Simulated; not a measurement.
# B4N4O2, r2SCAN: a self-consistent calculation at fixed positions

Program: an electronic-structure code (development build), plane waves with its own PAW datasets. The cell is a known structure type with other elements put in, then strained and with its atoms displaced. It was generated, and needn't be a real material.

## Input

Lengths are in Å, energies in eV and positions fractional. Keys for the starting density, mixing and convergence are left out.

```yaml
crystal:
  lattice:
    - [3.98777, 2.508895, 0.020652]
    - [3.87671, -2.32945, 0.046385]
    - [-0.036653, 0.022734, -4.444654]
  atoms:
    - { symbol: B, position: [0.297761, 0.019552, 0.718426] }
    - { symbol: B, position: [0.662181, 0.94879, 0.203882] }
    - { symbol: B, position: [0.975948, 0.666337, 0.722618] }
    - { symbol: B, position: [0.020735, 0.34106, 0.199773] }
    - { symbol: "N", position: [0.348827, 0.09552, 0.338975] }
    - { symbol: "N", position: [0.622118, 0.920874, 0.836587] }
    - { symbol: "N", position: [0.912703, 0.652118, 0.324824] }
    - { symbol: "N", position: [0.096095, 0.3406, 0.94358] }
    - { symbol: O, position: [0.16855, 0.795651, 0.750725] }
    - { symbol: O, position: [0.761066, 0.244638, 0.274749] }
kpoints:
  mp_grid: { grid: [4, 5, 4], shift: [0.0, 0.0, 0.0] }
magnetization:
  spin_polarized: false
scf:
  occupations: { method: tetrahedron }
  lower_state_search: "off"
hamiltonian:
  pseudopotentials: { kind: paw }
  xc: r2scan
basis:
  ecutwfc: 500
```

## Result

- Free energy: -3299.9394 eV per cell, -329.9939 eV per atom (its zero depends on the PAW datasets)
- Valence electrons: 44
- k-points at the start of the run: 42
- Spin: not polarised

Electrons near each atom are the smooth valence density's integral over a sphere (radii in Å: B 1.15, N 1.02, O 0.95). The spheres may overlap, only waves up to 11 Å⁻¹ are summed, and the values aren't ionic charges.

| Atom | Electrons |
|---|---|
| B 1 | 4.28 |
| B 2 | 4.41 |
| B 3 | 4.49 |
| B 4 | 5.96 |
| N 5 | 5.07 |
| N 6 | 5.11 |
| N 7 | 5.28 |
| N 8 | 5.42 |
| O 9 | 6.11 |
| O 10 | 5.70 |

Long-wave Fourier components of the smooth valence density, as its integral over the cell times exp(-iG·r), in electrons:

| h k l | d, Å | Re | Im |
|---|---|---|---|
| 0 0 1 | 4.444 | 1.69 | -2.10 |
| 1 0 0 | 4.204 | 6.53 | -0.13 |
| 0 1 0 | 4.036 | 5.49 | -0.28 |
| 1 1 0 | 3.929 | -9.05 | 0.23 |
| 1 0 1 | 3.055 | 9.24 | -0.16 |
| 1 0 -1 | 3.054 | -6.88 | -0.30 |
| 0 1 -1 | 3.015 | 8.94 | -4.40 |
| 1 1 -1 | 2.969 | -1.24 | -2.87 |
| 0 1 1 | 2.961 | -10.5 | 0.79 |
| 1 1 1 | 2.919 | -3.80 | 1.24 |
| 1 -1 0 | 2.417 | -8.31 | -2.32 |
| 2 1 0 | 2.349 | -2.25 | 0.96 |
| 1 2 0 | 2.260 | -5.30 | -0.09 |
| 0 0 2 | 2.222 | -10.8 | 7.82 |

This state isn't known to be the ground state.
